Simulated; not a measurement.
# Ni4S8, r2SCAN: a self-consistent calculation at fixed positions

Program: an electronic-structure code (development build), plane waves with its own PAW datasets. The cell is strained, with displaced atoms. It was generated, and needn't be a real material.

## Input

Lengths are in Å, energies in eV and positions fractional. Keys for the starting density, mixing and convergence are left out.

```yaml
crystal:
  lattice:
    - [5.783554, 0.025715, 0.018885]
    - [0.025715, 5.754642, -0.032366]
    - [0.018885, -0.032366, 5.737045]
  atoms:
    - { symbol: Ni, position: [0.984487, 0.972973, 0.033898] }
    - { symbol: Ni, position: [0.511579, 0.072522, 0.523435] }
    - { symbol: Ni, position: [0.475655, 0.47956, 0.057368] }
    - { symbol: Ni, position: [0.983246, 0.517534, 0.501922] }
    - { symbol: S, position: [0.38951, 0.406641, 0.386144] }
    - { symbol: S, position: [0.104709, 0.592442, 0.93301] }
    - { symbol: S, position: [0.866631, 0.118279, 0.665108] }
    - { symbol: S, position: [0.614013, 0.930169, 0.133015] }
    - { symbol: S, position: [0.586083, 0.584964, 0.610632] }
    - { symbol: S, position: [0.905225, 0.372116, 0.117517] }
    - { symbol: S, position: [0.097818, 0.851255, 0.342115] }
    - { symbol: S, position: [0.394199, 0.019983, 0.88058] }
kpoints:
  mp_grid: { grid: [3, 3, 3], shift: [0.5, 0.5, 0.5] }
magnetization:
  spin_polarized: false
scf:
  occupations: { method: methfessel_paxton, width: 0.2357 }
  lower_state_search: "off"
hamiltonian:
  pseudopotentials: { kind: paw }
  xc: r2scan
basis:
  ecutwfc: 500
```

## Result

- Free energy: -30628.1336 eV per cell, -2552.3445 eV per atom (its zero depends on the PAW datasets)
- Energy extrapolated to zero smearing: -30628.1348 eV per cell
- Valence electrons: 120
- k-points at the start of the run: 14
- Spin: not polarised

Electrons near each atom are the smooth valence density's integral over a sphere (radii in Å: Ni 1.38, S 1.32). The spheres may overlap, only waves up to 11 Å⁻¹ are summed, and the values aren't ionic charges.

| Atom | Electrons |
|---|---|
| Ni 1 | 18.16 |
| Ni 2 | 17.86 |
| Ni 3 | 17.74 |
| Ni 4 | 17.60 |
| S 5 | 5.85 |
| S 6 | 5.50 |
| S 7 | 5.24 |
| S 8 | 5.55 |
| S 9 | 5.46 |
| S 10 | 5.50 |
| S 11 | 5.43 |
| S 12 | 5.57 |

Long-wave Fourier components of the smooth valence density, as its integral over the cell times exp(-iG·r), in electrons:

| h k l | d, Å | Re | Im |
|---|---|---|---|
| 1 0 0 | 5.783 | -0.23 | 2.19 |
| 0 1 0 | 5.754 | -1.62 | -3.76 |
| 0 0 1 | 5.737 | 0.91 | -8.17 |
| 1 1 0 | 4.098 | 2.46 | 16.8 |
| 1 0 1 | 4.086 | 1.20 | -5.29 |
| 0 1 -1 | 4.086 | 2.67 | 0.97 |
| 1 -1 0 | 4.061 | -2.55 | -7.48 |
| 1 0 -1 | 4.059 | 5.18 | -2.64 |
| 0 1 1 | 4.040 | 6.40 | 10.9 |
| 1 1 -1 | 3.340 | 39.0 | 8.11 |
| 1 -1 1 | 3.334 | 42.0 | -1.62 |
| 1 1 1 | 3.329 | 46.4 | -9.59 |
| 1 -1 -1 | 3.295 | 42.7 | 18.5 |
| 2 0 0 | 2.892 | 56.6 | 7.76 |

This state isn't known to be the ground state.
